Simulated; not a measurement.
# W2Se4, a composed functional: a self-consistent calculation at fixed positions

Program: an electronic-structure code (development build), plane waves with its own PAW datasets. The cell is a known structure type with other elements put in, at an estimated volume. It was generated, and needn't be a real material.

## Input

Lengths are in Å, energies in eV and positions fractional. Keys for the starting density, mixing and convergence are left out.

```yaml
crystal:
  lattice:
    - [1.66750407, 2.88820107, 0.0]
    - [-1.66750407, 2.88820107, 0.0]
    - [0.0, 0.0, 13.1093112]
  atoms:
    - { symbol: W, position: [0.33333, 0.33334, 0.25] }
    - { symbol: W, position: [0.66666, 0.66667, 0.75] }
    - { symbol: Se, position: [0.33333, 0.33334, 0.625] }
    - { symbol: Se, position: [0.66666, 0.66667, 0.125] }
    - { symbol: Se, position: [0.33333, 0.33334, 0.875] }
    - { symbol: Se, position: [0.66667, 0.66667, 0.375] }
kpoints:
  mp_grid: { grid: [6, 6, 2], shift: [0.0, 0.0, 0.5] }
magnetization:
  spin_polarized: false
scf:
  occupations: { method: fermi_dirac, width: 0.0139 }
  lower_state_search: "off"
hamiltonian:
  pseudopotentials: { kind: paw }
  xc: { exchange: rpbe, correlation: vwn5 }
basis:
  ecutwfc: 420
```

## Result

- Free energy: -43025.9417 eV per cell, -7170.9903 eV per atom (its zero depends on the PAW datasets)
- Energy extrapolated to zero smearing: -43025.9417 eV per cell
- Valence electrons: 92
- k-points at the start of the run: 7
- Spin: not polarised

Electrons near each atom are the smooth valence density's integral over a sphere (radii in Å: W 1.40, Se 1.40). The spheres may overlap, only waves up to 11 Å⁻¹ are summed, and the values aren't ionic charges.

| Atom | Electrons |
|---|---|
| W 1 | 12.63 |
| W 2 | 12.63 |
| Se 3 | 15.30 |
| Se 4 | 15.30 |
| Se 5 | 15.30 |
| Se 6 | 15.30 |

Long-wave Fourier components of the smooth valence density, as its integral over the cell times exp(-iG·r), in electrons:

| h k l | d, Å | Re | Im |
|---|---|---|---|
| 0 0 2 | 6.555 | -24.0 | 0.00 |
| 0 0 4 | 3.277 | -29.9 | 0.00 |
| 0 1 0 | 2.888 | -28.4 | 0.00 |
| 1 0 0 | 2.888 | -28.4 | 0.00 |
| 1 1 0 | 2.888 | -28.4 | 0.00 |
| 0 1 1 | 2.821 | 13.8 | 0.00 |
| 0 1 -1 | 2.821 | -13.8 | 0.00 |
| 1 0 1 | 2.821 | 13.8 | 0.00 |
| 1 0 -1 | 2.821 | -13.8 | 0.00 |
| 1 1 1 | 2.821 | -13.8 | 0.00 |
| 1 1 -1 | 2.821 | 13.8 | 0.00 |
| 0 1 2 | 2.643 | 6.20 | 0.00 |
| 0 1 -2 | 2.643 | 6.20 | 0.00 |
| 1 0 2 | 2.643 | 6.20 | 0.00 |

This state isn't known to be the ground state.
